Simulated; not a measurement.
# Rh2YSi2, PBE with spin-orbit coupling: a self-consistent calculation at fixed positions

Program: an electronic-structure code (development build), plane waves with its own PAW datasets. The cell matches entry 1539353 of the Crystallography Open Database, at 1.014 times its volume per atom.

## Input

Lengths are in Å, energies in eV and positions fractional. Keys for the starting density, mixing and convergence are left out.

```yaml
crystal:
  lattice:
    - [-2.02093358, 2.02093358, 4.97321463]
    - [2.02093358, -2.02093358, 4.97321463]
    - [2.02093358, 2.02093358, -4.97321463]
  atoms:
    - { symbol: Rh, position: [0.75, 0.25, 0.5], spin: 1, spin_axis: [0.35233, 0.35233, -0.86702] }
    - { symbol: Rh, position: [0.25, 0.75, 0.5], spin: 1, spin_axis: [0.35233, 0.35233, -0.86702] }
    - { symbol: "Y", position: [0.0, 0.0, 0.0] }
    - { symbol: Si, position: [0.375, 0.375, 0.0] }
    - { symbol: Si, position: [0.625, 0.625, 0.0] }
kpoints:
  mp_grid: { grid: [5, 5, 6], shift: [0.5, 0.5, 0.0] }
magnetization:
  noncollinear: true
  spin_orbit: true
scf:
  occupations: { method: fermi_dirac, width: 0.0278 }
hamiltonian:
  pseudopotentials: { kind: paw_fr }
  xc: pbe
basis:
  ecutwfc: 420
```

## Result

- Free energy: -17936.0141 eV per cell, -3587.2028 eV per atom (its zero depends on the PAW datasets)
- Energy extrapolated to zero smearing: -17936.0105 eV per cell
- Valence electrons: 53
- k-points at the start of the run: 48
- Spin: spinor wavefunctions, with every site's spin moment under 0.01 μB

Electrons near each atom are the smooth valence density's integral over a sphere (radii in Å: Rh 1.40, Y 1.40, Si 1.40). The spheres may overlap, only waves up to 11 Å⁻¹ are summed, and the values aren't ionic charges.

| Atom | Electrons |
|---|---|
| Rh 1 | 16.63 |
| Rh 2 | 16.63 |
| Y 3 | 8.87 |
| Si 4 | 3.94 |
| Si 5 | 3.94 |

Long-wave Fourier components of the smooth valence density, as its integral over the cell times exp(-iG·r), in electrons:

| h k l | d, Å | Re | Im |
|---|---|---|---|
| 1 1 -1 | 4.973 | -20.4 | 0.00 |
| 0 1 0 | 3.744 | 4.03 | 0.00 |
| 0 1 -1 | 3.744 | 4.03 | 0.00 |
| 1 0 0 | 3.744 | 4.03 | 0.00 |
| 1 0 -1 | 3.744 | 4.03 | 0.00 |
| 0 0 1 | 2.858 | -13.8 | 0.00 |
| 1 -1 0 | 2.858 | -13.8 | 0.00 |
| 1 2 -2 | 2.563 | 5.14 | 0.00 |
| 1 2 -1 | 2.563 | 5.14 | 0.00 |
| 2 1 -2 | 2.563 | 5.14 | 0.00 |
| 2 1 -1 | 2.563 | 5.14 | 0.00 |
| 2 2 -2 | 2.487 | 20.7 | 0.00 |
| 0 2 -1 | 2.478 | 21.7 | 0.00 |
| 1 1 0 | 2.478 | 21.7 | 0.00 |

This state isn't known to be the ground state.
